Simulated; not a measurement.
# Ti2Ag2, PBE with spin-orbit coupling: a self-consistent calculation at fixed positions

Program: an electronic-structure code (development build), plane waves with its own PAW datasets. The cell is a known structure type with other elements put in, at an estimated volume. It was generated, and needn't be a real material.

## Input

Lengths are in Å, energies in eV and positions fractional. Keys for the starting density, mixing and convergence are left out.

```yaml
crystal:
  lattice:
    - [1.902268, 3.294821, 0.0]
    - [-1.902268, 3.294821, 0.0]
    - [0.0, 0.0, 5.791401]
  atoms:
    - { symbol: Ti, position: [0.3333, 0.3334, 0.25] }
    - { symbol: Ti, position: [0.6666, 0.6667, 0.75] }
    - { symbol: Ag, position: [0.0, 0.0, 0.0] }
    - { symbol: Ag, position: [0.0, 0.0, 0.5] }
kpoints:
  mp_grid: { grid: [6, 6, 3], shift: [0.0, 0.0, 0.5] }
magnetization:
  noncollinear: true
  spin_orbit: true
scf:
  occupations: { method: cold, width: 0.0309 }
hamiltonian:
  pseudopotentials: { kind: paw_fr }
  xc: pbe
basis:
  ecutwfc: 420
```

## Result

- Free energy: -20182.6191 eV per cell, -5045.6548 eV per atom (its zero depends on the PAW datasets)
- Energy extrapolated to zero smearing: -20182.6181 eV per cell
- Valence electrons: 62
- k-points at the start of the run: 26
- Spin: spinor wavefunctions, with every site's spin moment under 0.01 μB

Electrons near each atom are the smooth valence density's integral over a sphere (radii in Å: Ti 1.40, Ag 1.40). The spheres may overlap, only waves up to 11 Å⁻¹ are summed, and the values aren't ionic charges.

| Atom | Electrons |
|---|---|
| Ti 1 | 10.83 |
| Ti 2 | 10.83 |
| Ag 3 | 18.42 |
| Ag 4 | 18.42 |

Long-wave Fourier components of the smooth valence density, as its integral over the cell times exp(-iG·r), in electrons:

| h k l | d, Å | Re | Im |
|---|---|---|---|
| 0 1 0 | 3.295 | 19.0 | 0.00 |
| 1 0 0 | 3.295 | 19.0 | 0.00 |
| 1 1 0 | 3.295 | 19.0 | 0.00 |
| 0 0 2 | 2.896 | 10.5 | 0.00 |
| 0 1 1 | 2.864 | -12.1 | 0.00 |
| 0 1 -1 | 2.864 | 12.1 | 0.00 |
| 1 0 1 | 2.864 | -12.1 | 0.00 |
| 1 0 -1 | 2.864 | 12.1 | 0.00 |
| 1 1 1 | 2.864 | 12.1 | 0.00 |
| 1 1 -1 | 2.864 | -12.1 | 0.00 |
| 0 1 2 | 2.175 | 23.7 | 0.00 |
| 0 1 -2 | 2.175 | 23.7 | 0.00 |
| 1 0 2 | 2.175 | 23.7 | 0.00 |
| 1 0 -2 | 2.175 | 23.7 | 0.00 |

A later search on this cell and these settings reached a state 1.4 meV per atom lower, so the state above isn't the ground state.
